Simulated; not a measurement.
# Na2Fe2O4, r2SCAN: a self-consistent calculation at fixed positions

Program: an electronic-structure code (development build), plane waves with its own PAW datasets. The cell matches entry 1010644 of the Crystallography Open Database, at 0.993 times its volume per atom.

## Input

Lengths are in Å, energies in eV and positions fractional. Keys for the starting density, mixing and convergence are left out.

```yaml
crystal:
  lattice:
    - [10.34207383, 1.33607113, 2.5741286]
    - [4.76438444, 2.9002089, 0.0]
    - [0.81330494, -1.33607113, -2.5741286]
  atoms:
    - { symbol: Na, position: [0.0, 0.0, 0.0] }
    - { symbol: Na, position: [0.5, 0.0, 0.5] }
    - { symbol: Fe, position: [0.0, 0.5, 0.5], spin: 4.0 }
    - { symbol: Fe, position: [0.5, 0.5, 0.0], spin: -4.0 }
    - { symbol: O, position: [0.222, 0.222, 0.0] }
    - { symbol: O, position: [0.722, 0.222, 0.5] }
    - { symbol: O, position: [0.278, 0.778, 0.5] }
    - { symbol: O, position: [0.778, 0.778, 0.0] }
kpoints:
  mp_grid: { grid: [4, 7, 6], shift: [0.0, 0.0, 0.5] }
magnetization:
  spin_polarized: true
scf:
  occupations: { method: fermi_dirac }
hamiltonian:
  pseudopotentials: { kind: paw }
  xc: r2scan
basis:
  ecutwfc: 500
```

## Result

- Free energy: -14225.5005 eV per cell, -1778.1876 eV per atom (its zero depends on the PAW datasets)
- Energy extrapolated to zero smearing: -14225.4984 eV per cell
- Valence electrons: 74
- k-points at the start of the run: 45
- Spin: collinear
- Total spin moment of the cell: about 0.0 μB

Electrons near each atom are the smooth valence density's integral over a sphere (radii in Å: Na 1.40, Fe 1.40, O 0.95). The spheres may overlap, only waves up to 11 Å⁻¹ are summed, and the values aren't ionic charges. The spin moments are the program's own, from other spheres that don't overlap.

| Atom | Electrons | Spin moment, μB |
|---|---|---|
| Na 1 | 8.41 | -0.01 |
| Na 2 | 8.41 | 0.01 |
| Fe 3 | 16.44 | 3.76 |
| Fe 4 | 16.44 | -3.76 |
| O 5 | 5.81 | 0.09 |
| O 6 | 5.81 | -0.09 |
| O 7 | 5.81 | -0.09 |
| O 8 | 5.81 | 0.09 |

Long-wave Fourier components of the smooth valence density, as its integral over the cell times exp(-iG·r), in electrons:

| h k l | d, Å | Re | Im |
|---|---|---|---|
| 2 1 0 | 5.300 | -23.3 | 0.00 |
| 4 2 0 | 2.650 | 25.0 | 0.00 |
| 1 0 1 | 2.574 | -5.12 | 0.00 |
| 1 0 -1 | 2.574 | -5.12 | 0.00 |
| 0 1 0 | 2.574 | -5.10 | 0.00 |
| 1 1 1 | 2.478 | 17.4 | 0.00 |
| 1 1 -1 | 2.478 | 17.4 | 0.00 |
| 2 0 0 | 2.478 | 17.4 | 0.00 |
| 3 1 1 | 2.181 | 40.0 | 0.00 |
| 3 1 -1 | 2.181 | 40.0 | 0.00 |
| 2 2 0 | 2.181 | 39.9 | 0.00 |
| 4 1 0 | 2.017 | 3.30 | 0.00 |
| 3 2 1 | 2.017 | 3.33 | 0.00 |
| 3 2 -1 | 2.017 | 3.33 | 0.00 |

This state isn't known to be the ground state.
